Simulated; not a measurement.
# Br2O2Gd2, LDA +U: a self-consistent calculation at fixed positions

Program: an electronic-structure code (development build), plane waves with its own PAW datasets. The cell is a known structure type with other elements put in, at an estimated volume. It was generated, and needn't be a real material.

## Input

Lengths are in Å, energies in eV and positions fractional. Keys for the starting density, mixing and convergence are left out.

```yaml
crystal:
  lattice:
    - [3.74422357, 0.0, 0.0]
    - [0.0, 4.17005612, 0.0]
    - [0.0, 0.0, 9.17469278]
  atoms:
    - { symbol: Br, position: [0.25, 0.25, 0.16758], spin: 0.6 }
    - { symbol: Br, position: [0.75, 0.75, 0.83242], spin: 0.6 }
    - { symbol: O, position: [0.75, 0.75, 0.4679], spin: 0.6 }
    - { symbol: O, position: [0.25, 0.25, 0.5321], spin: 0.6 }
    - { symbol: Gd, position: [0.75, 0.25, 0.39341], spin: -3.0 }
    - { symbol: Gd, position: [0.25, 0.75, 0.60659], spin: 3.0 }
kpoints:
  mp_grid: { grid: [5, 4, 2], shift: [0.5, 0.5, 0.0] }
magnetization:
  spin_polarized: true
scf:
  occupations: { method: methfessel_paxton, width: 0.0237 }
  lower_state_search: "off"
hamiltonian:
  pseudopotentials: { kind: paw }
  xc: lda
  hubbard:
    projectors: all-electron-ortho-atomic
    sites: [{ species: Gd, l: f, u: 4.33, j: 0.42 }]
basis:
  ecutwfc: 420
```

## Result

- Free energy: -24763.4399 eV per cell, -4127.2400 eV per atom (its zero depends on the PAW datasets)
- Valence electrons: 62
- Spin: collinear
- Total spin moment of the cell: about 0.0 μB

Electrons near each atom are the smooth valence density's integral over a sphere (radii in Å: Br 1.40, O 0.95, Gd 1.40). The spheres may overlap, only waves up to 11 Å⁻¹ are summed, and the values aren't ionic charges. The spin moments are the program's own, from other spheres that don't overlap.

| Atom | Electrons | Spin moment, μB |
|---|---|---|
| Br 1 | 6.11 | 0.01 |
| Br 2 | 6.11 | -0.01 |
| O 3 | 5.76 | 0.00 |
| O 4 | 5.76 | 0.00 |
| Gd 5 | 15.98 | -6.78 |
| Gd 6 | 15.98 | 6.78 |

Long-wave Fourier components of the smooth valence density, as the integral over the cell of the density times exp(-iG·r), in electrons:

| h k l | d, Å | Re | Im |
|---|---|---|---|
| 0 0 1 | 9.175 | -31.2 | 0.00 |
| 0 0 2 | 4.587 | 11.3 | 0.00 |
| 0 1 1 | 3.796 | -20.4 | 0.00 |
| 0 1 -1 | 3.796 | 20.4 | 0.00 |
| 1 0 1 | 3.467 | 10.0 | 0.00 |
| 1 0 -1 | 3.467 | -10.0 | 0.00 |
| 0 1 2 | 3.086 | 12.1 | 0.00 |
| 0 1 -2 | 3.086 | -12.1 | 0.00 |
| 0 0 3 | 3.058 | -4.58 | 0.00 |
| 1 0 2 | 2.901 | -27.8 | 0.00 |
| 1 0 -2 | 2.901 | 27.8 | 0.00 |
| 1 1 0 | 2.786 | 5.97 | 0.00 |
| 1 -1 0 | 2.786 | -5.97 | 0.00 |
| 1 1 1 | 2.666 | -8.63 | 0.00 |

This state isn't known to be the ground state.
